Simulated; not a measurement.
# OsClCH3, BLYP: a self-consistent calculation at fixed positions

Program: an electronic-structure code (development build), plane waves with its own PAW datasets. The system is an isolated atom, molecule or cluster in a periodic box.

## Input

Lengths are in Å, energies in eV and positions fractional. Keys for the starting density, mixing and convergence are left out.

```yaml
crystal:
  lattice:
    - [13.851935, 0.0, 0.0]
    - [0.0, 13.851935, 0.0]
    - [0.0, 0.0, 13.851935]
  atoms:
    - { symbol: Os, position: [0.5, 0.5, 0.5] }
    - { symbol: Cl, position: [0.5, 0.5, 0.674868838] }
    - { symbol: C, position: [0.5, 0.5, 0.355501701] }
    - { symbol: H, position: [0.5, 0.574281265, 0.329534209] }
    - { symbol: H, position: [0.564329462, 0.462859368, 0.329534209] }
    - { symbol: H, position: [0.435670538, 0.462859368, 0.329534209] }
kpoints:
  mp_grid: { grid: [1, 1, 1], shift: [0.0, 0.0, 0.0] }
magnetization:
  spin_polarized: false
scf:
  occupations: { method: gaussian, width: 0.0706 }
  lower_state_search: "off"
hamiltonian:
  pseudopotentials: { kind: paw }
  xc: blyp
basis:
  ecutwfc: 420
```

## Result

- Free energy: -12788.7026 eV per cell, -2131.4504 eV per atom (its zero depends on the PAW datasets)
- Energy extrapolated to zero smearing: -12788.6512 eV per cell
- Valence electrons: 30
- k-points at the start of the run: 1
- Spin: not polarised

Electrons near each atom are the smooth valence density's integral over a sphere (radii in Å: Os 1.40, Cl 1.28, C 1.06, H 0.66). The spheres may overlap, only waves up to 11 Å⁻¹ are summed, and the values aren't ionic charges.

| Atom | Electrons |
|---|---|
| Os 1 | 14.34 |
| Cl 2 | 6.08 |
| C 3 | 4.52 |
| H 4 | 0.85 |
| H 5 | 0.85 |
| H 6 | 0.85 |

Long-wave Fourier components of the smooth valence density, as its integral over the cell times exp(-iG·r), in electrons:

| h k l | d, Å | Re | Im |
|---|---|---|---|
| 0 0 1 | 13.852 | -22.4 | 0.53 |
| 0 1 0 | 13.852 | -28.9 | -0.01 |
| 1 0 0 | 13.852 | -28.9 | 0.00 |
| 0 1 1 | 9.795 | 21.6 | -0.56 |
| 0 1 -1 | 9.795 | 21.6 | 0.57 |
| 1 0 1 | 9.795 | 21.6 | -0.56 |
| 1 0 -1 | 9.795 | 21.6 | 0.56 |
| 1 1 0 | 9.795 | 27.9 | -0.02 |
| 1 -1 0 | 9.795 | 27.9 | 0.02 |
| 1 1 1 | 7.997 | -20.9 | 0.60 |
| 1 1 -1 | 7.997 | -20.9 | -0.58 |
| 1 -1 1 | 7.997 | -20.9 | 0.58 |
| 1 -1 -1 | 7.997 | -20.9 | -0.60 |
| 0 0 2 | 6.926 | 8.26 | 0.79 |

This state isn't known to be the ground state.
